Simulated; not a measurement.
# Sn2Ni2Co2, r2SCAN: a self-consistent calculation at fixed positions

Program: an electronic-structure code (development build), plane waves with its own PAW datasets. The cell is strained, with displaced atoms. It was generated, and needn't be a real material.

## Input

Lengths are in Å, energies in eV and positions fractional. Keys for the starting density, mixing and convergence are left out.

```yaml
crystal:
  lattice:
    - [2.009954, 3.515741, -0.00788]
    - [-2.068043, 3.549279, 0.018006]
    - [-0.032722, 0.00739, 5.166789]
  atoms:
    - { symbol: Sn, position: [0.344294, 0.322973, 0.29296] }
    - { symbol: Sn, position: [0.707662, 0.641711, 0.763068] }
    - { symbol: Ni, position: [0.335493, 0.338955, 0.772496] }
    - { symbol: Ni, position: [0.686923, 0.665326, 0.253939] }
    - { symbol: Co, position: [0.024992, 0.993858, 0.01317] }
    - { symbol: Co, position: [0.028045, 0.966006, 0.47498] }
kpoints:
  mp_grid: { grid: [5, 5, 4], shift: [0.5, 0.0, 0.0] }
magnetization:
  spin_polarized: false
scf:
  occupations: { method: cold, width: 0.1447 }
  lower_state_search: "off"
hamiltonian:
  pseudopotentials: { kind: paw }
  xc: r2scan
basis:
  ecutwfc: 500
```

## Result

- Free energy: -34029.2172 eV per cell, -5671.5362 eV per atom (its zero depends on the PAW datasets)
- Energy extrapolated to zero smearing: -34029.2167 eV per cell
- Valence electrons: 98
- k-points at the start of the run: 51
- Spin: not polarised

Electrons near each atom are the smooth valence density's integral over a sphere (radii in Å: Sn 1.40, Ni 1.38, Co 1.39). The spheres may overlap, only waves up to 11 Å⁻¹ are summed, and the values aren't ionic charges.

| Atom | Electrons |
|---|---|
| Sn 1 | 12.87 |
| Sn 2 | 12.80 |
| Ni 3 | 18.30 |
| Ni 4 | 18.32 |
| Co 5 | 16.86 |
| Co 6 | 17.03 |

Long-wave Fourier components of the smooth valence density, as its integral over the cell times exp(-iG·r), in electrons:

| h k l | d, Å | Re | Im |
|---|---|---|---|
| 0 0 1 | 5.167 | -0.07 | -3.44 |
| 0 1 0 | 3.557 | 1.81 | 2.53 |
| 1 1 0 | 3.532 | 1.67 | 0.73 |
| 1 0 0 | 3.506 | 6.16 | -2.36 |
| 0 1 1 | 2.947 | 10.4 | -6.48 |
| 1 1 1 | 2.920 | -9.61 | -4.22 |
| 1 0 -1 | 2.914 | -9.11 | 3.05 |
| 0 1 -1 | 2.913 | -10.3 | 3.18 |
| 1 1 -1 | 2.912 | 9.67 | -0.54 |
| 1 0 1 | 2.889 | 9.74 | -1.70 |
| 0 0 2 | 2.583 | -15.4 | 10.7 |
| 0 1 2 | 2.103 | 39.2 | -0.45 |
| 1 0 -2 | 2.089 | 28.7 | -3.41 |
| 1 1 2 | 2.088 | 31.7 | -3.28 |

This state isn't known to be the ground state.
